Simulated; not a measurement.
# O6Cr2, PBE: a self-consistent calculation at fixed positions

Program: an electronic-structure code (development build), plane waves with its own PAW datasets. The cell is strained, with displaced atoms. It was generated, and needn't be a real material.

## Input

Lengths are in Å, energies in eV and positions fractional. Keys for the starting density, mixing and convergence are left out.

```yaml
crystal:
  lattice:
    - [2.34248111, 4.22931548, 0.0183354]
    - [2.34371832, -4.2300079, -0.00176193]
    - [-0.01987501, -0.01348825, -5.65163398]
  atoms:
    - { symbol: O, position: [0.14283371, 0.46128633, 0.74225895] }
    - { symbol: O, position: [0.46611393, 0.13818116, 0.2479318] }
    - { symbol: Cr, position: [0.89901398, 0.0981421, 0.74853418] }
    - { symbol: Cr, position: [0.12071327, 0.9056839, 0.25615576] }
    - { symbol: O, position: [0.8729421, 0.86843584, 0.99542442] }
    - { symbol: O, position: [0.87531466, 0.86885008, 0.48754056] }
    - { symbol: O, position: [0.66421544, 0.20585534, 0.75429371] }
    - { symbol: O, position: [0.19671466, 0.6476434, 0.25158014] }
kpoints:
  mp_grid: { grid: [5, 5, 3], shift: [0.5, 0.5, 0.0] }
magnetization:
  spin_polarized: false
scf:
  occupations: { method: fermi_dirac }
  lower_state_search: "off"
hamiltonian:
  pseudopotentials: { kind: paw }
  xc: pbe
basis:
  ecutwfc: 420
```

## Result

- Free energy: -10154.1099 eV per cell, -1269.2637 eV per atom (its zero depends on the PAW datasets)
- Energy extrapolated to zero smearing: -10154.1098 eV per cell
- Valence electrons: 64
- k-points at the start of the run: 38
- Spin: not polarised

Electrons near each atom are the smooth valence density's integral over a sphere (radii in Å: O 0.95, Cr 1.40). The spheres may overlap, only waves up to 11 Å⁻¹ are summed, and the values aren't ionic charges.

| Atom | Electrons |
|---|---|
| O 1 | 5.80 |
| O 2 | 5.97 |
| Cr 3 | 17.33 |
| Cr 4 | 17.80 |
| O 5 | 5.70 |
| O 6 | 5.74 |
| O 7 | 5.86 |
| O 8 | 5.87 |

Long-wave Fourier components of the smooth valence density, as its integral over the cell times exp(-iG·r), in electrons:

| h k l | d, Å | Re | Im |
|---|---|---|---|
| 0 0 1 | 5.652 | -0.65 | -0.27 |
| 1 -1 0 | 4.230 | 1.73 | -0.27 |
| 0 1 0 | 4.100 | 21.3 | 1.45 |
| 1 0 0 | 4.099 | 20.9 | 0.81 |
| 1 -1 -1 | 3.394 | 24.6 | -0.86 |
| 1 -1 1 | 3.379 | -24.8 | 0.96 |
| 1 0 -1 | 3.331 | 17.4 | -3.59 |
| 0 1 -1 | 3.325 | -17.1 | 3.50 |
| 0 1 1 | 3.312 | 17.0 | -4.06 |
| 1 0 1 | 3.305 | -18.7 | 4.73 |
| 0 0 2 | 2.826 | -26.1 | 1.26 |
| 1 -2 0 | 2.416 | 4.55 | -14.1 |
| 2 -1 0 | 2.416 | 4.07 | 13.8 |
| 1 -1 -2 | 2.355 | 12.5 | -1.12 |

This state isn't known to be the ground state.
